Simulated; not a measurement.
# Rh4La2, PBE: a self-consistent calculation at fixed positions

Program: an electronic-structure code (development build), plane waves with its own PAW datasets. The cell is a known structure type with other elements put in, then strained and with its atoms displaced. It was generated, and needn't be a real material.

## Input

Lengths are in Å, energies in eV and positions fractional. Keys for the starting density, mixing and convergence are left out.

```yaml
crystal:
  lattice:
    - [0.005805, 3.839438, 3.821409]
    - [3.832551, 0.005095, 3.822119]
    - [3.842635, 3.850231, -0.004988]
  atoms:
    - { symbol: Rh, position: [0.610924, 0.620863, 0.609181] }
    - { symbol: Rh, position: [0.132921, 0.574304, 0.659499] }
    - { symbol: Rh, position: [0.602587, 0.638626, 0.166977] }
    - { symbol: Rh, position: [0.63178, 0.135958, 0.609776] }
    - { symbol: La, position: [0.99252, 0.974207, 0.033253] }
    - { symbol: La, position: [0.266997, 0.26779, 0.191799] }
kpoints:
  mp_grid: { grid: [4, 4, 4], shift: [0.0, 0.5, 0.5] }
magnetization:
  spin_polarized: false
scf:
  occupations: { method: fermi_dirac }
  lower_state_search: "off"
hamiltonian:
  pseudopotentials: { kind: paw }
  xc: pbe
basis:
  ecutwfc: 420
```

## Result

- Free energy: -38114.8361 eV per cell, -6352.4727 eV per atom (its zero depends on the PAW datasets)
- Energy extrapolated to zero smearing: -38114.7788 eV per cell
- Valence electrons: 90
- k-points at the start of the run: 32
- Spin: not polarised

Electrons near each atom are the smooth valence density's integral over a sphere (radii in Å: Rh 1.40, La 1.40). The spheres may overlap, only waves up to 11 Å⁻¹ are summed, and the values aren't ionic charges.

| Atom | Electrons |
|---|---|
| Rh 1 | 16.46 |
| Rh 2 | 16.40 |
| Rh 3 | 16.47 |
| Rh 4 | 16.38 |
| La 5 | 8.39 |
| La 6 | 8.45 |

Long-wave Fourier components of the smooth valence density, as the integral over the cell of the density times exp(-iG·r), in electrons:

| h k l | d, Å | Re | Im |
|---|---|---|---|
| 0 0 1 | 4.437 | -12.7 | 9.41 |
| 1 1 1 | 4.429 | -17.3 | -8.99 |
| 0 1 0 | 4.421 | -16.0 | 10.1 |
| 1 0 0 | 4.420 | -15.5 | 10.5 |
| 1 0 1 | 3.842 | 8.07 | -2.71 |
| 0 1 1 | 3.835 | 7.05 | -2.32 |
| 1 1 0 | 3.824 | 0.17 | 2.00 |
| 1 1 2 | 2.720 | 7.40 | 1.55 |
| 0 1 -1 | 2.712 | 4.78 | 3.84 |
| 1 0 -1 | 2.709 | 6.84 | -7.62 |
| 1 -1 0 | 2.709 | 6.84 | 5.72 |
| 2 1 1 | 2.708 | 6.89 | -3.87 |
| 1 2 1 | 2.706 | 5.65 | -0.16 |
| 1 0 2 | 2.319 | 9.37 | 15.6 |

This state isn't known to be the ground state.
